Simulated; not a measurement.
# V8C4, RPBE: a self-consistent calculation at fixed positions

Program: an electronic-structure code (development build), plane waves with its own PAW datasets. The cell is a slab in vacuum. It was generated, and needn't be a real material.

## Input

Lengths are in Å, energies in eV and positions fractional. Keys for the starting density, mixing and convergence are left out.

```yaml
crystal:
  lattice:
    - [4.54204, 0.0, 0.0]
    - [-0.120831, 7.703217, 0.0]
    - [0.0, 0.0, 15.045445]
  atoms:
    - { symbol: V, position: [0.253977, 0.327682, 0.115912], spin: 0.0 }
    - { symbol: V, position: [0.238475, 0.664879, 0.182289], spin: 0.0 }
    - { symbol: V, position: [0.758176, 0.398447, 0.009081], spin: 0.0 }
    - { symbol: V, position: [0.751187, 0.452557, 0.200798], spin: 0.0 }
    - { symbol: V, position: [0.734008, 0.092211, 0.141663], spin: 0.0 }
    - { symbol: V, position: [0.748884, 0.750054, 0.066108], spin: 0.0 }
    - { symbol: V, position: [0.22643, 0.024967, 0.243015], spin: 4.0 }
    - { symbol: V, position: [0.249511, 0.960965, 0.060387], spin: 0.0 }
    - { symbol: C, position: [0.999177, 0.535643, 0.097781] }
    - { symbol: C, position: [0.499782, 0.183702, 0.03809] }
    - { symbol: C, position: [0.007602, 0.880801, 0.157928] }
    - { symbol: C, position: [0.500274, 0.239514, 0.221019] }
kpoints:
  mp_grid: { grid: [4, 3, 1], shift: [0.0, 0.5, 0.0] }
magnetization:
  spin_polarized: true
scf:
  occupations: { method: gaussian, width: 0.1201 }
  lower_state_search: "off"
hamiltonian:
  pseudopotentials: { kind: paw }
  xc: rpbe
basis:
  ecutwfc: 420
```

## Result

- Free energy: -24333.7410 eV per cell, -2027.8118 eV per atom (its zero depends on the PAW datasets)
- Valence electrons: 120
- Spin: collinear
- Total spin moment of the cell: about -0.6 μB

Electrons near each atom are the smooth valence density's integral over a sphere (radii in Å: V 1.40, C 1.06). The spheres may overlap, only waves up to 11 Å⁻¹ are summed, and the values aren't ionic charges. The spin moments are the program's own, from other spheres that don't overlap.

| Atom | Electrons | Spin moment, μB |
|---|---|---|
| V 1 | 12.67 | -0.09 |
| V 2 | 12.41 | 0.99 |
| V 3 | 12.17 | -1.36 |
| V 4 | 12.33 | 0.70 |
| V 5 | 12.65 | 0.06 |
| V 6 | 12.21 | -1.32 |
| V 7 | 12.25 | 1.18 |
| V 8 | 12.41 | -0.59 |
| C 9 | 4.05 | 0.01 |
| C 10 | 3.84 | 0.04 |
| C 11 | 4.07 | -0.02 |
| C 12 | 3.84 | -0.05 |

Long-wave Fourier components of the smooth valence density, as the integral over the cell of the density times exp(-iG·r), in electrons:

| h k l | d, Å | Re | Im |
|---|---|---|---|
| 0 0 1 | 15.045 | 73.3 | -75.7 |
| 0 1 0 | 7.703 | 1.54 | -8.26 |
| 0 0 2 | 7.523 | -2.48 | -69.2 |
| 0 1 1 | 6.857 | -6.32 | -8.02 |
| 0 1 -1 | 6.857 | 2.34 | -0.45 |
| 0 1 2 | 5.382 | -4.38 | 0.09 |
| 0 1 -2 | 5.382 | -2.13 | 1.59 |
| 0 0 3 | 5.015 | -21.6 | -18.9 |
| 1 0 0 | 4.542 | 1.37 | -0.07 |
| 1 0 1 | 4.348 | -7.01 | 5.27 |
| 1 0 -1 | 4.348 | 8.33 | 8.96 |
| 0 1 3 | 4.203 | 5.48 | -3.00 |
| 0 1 -3 | 4.203 | -1.73 | 2.48 |
| 1 -1 0 | 3.939 | -7.16 | -27.6 |

This state isn't known to be the ground state.
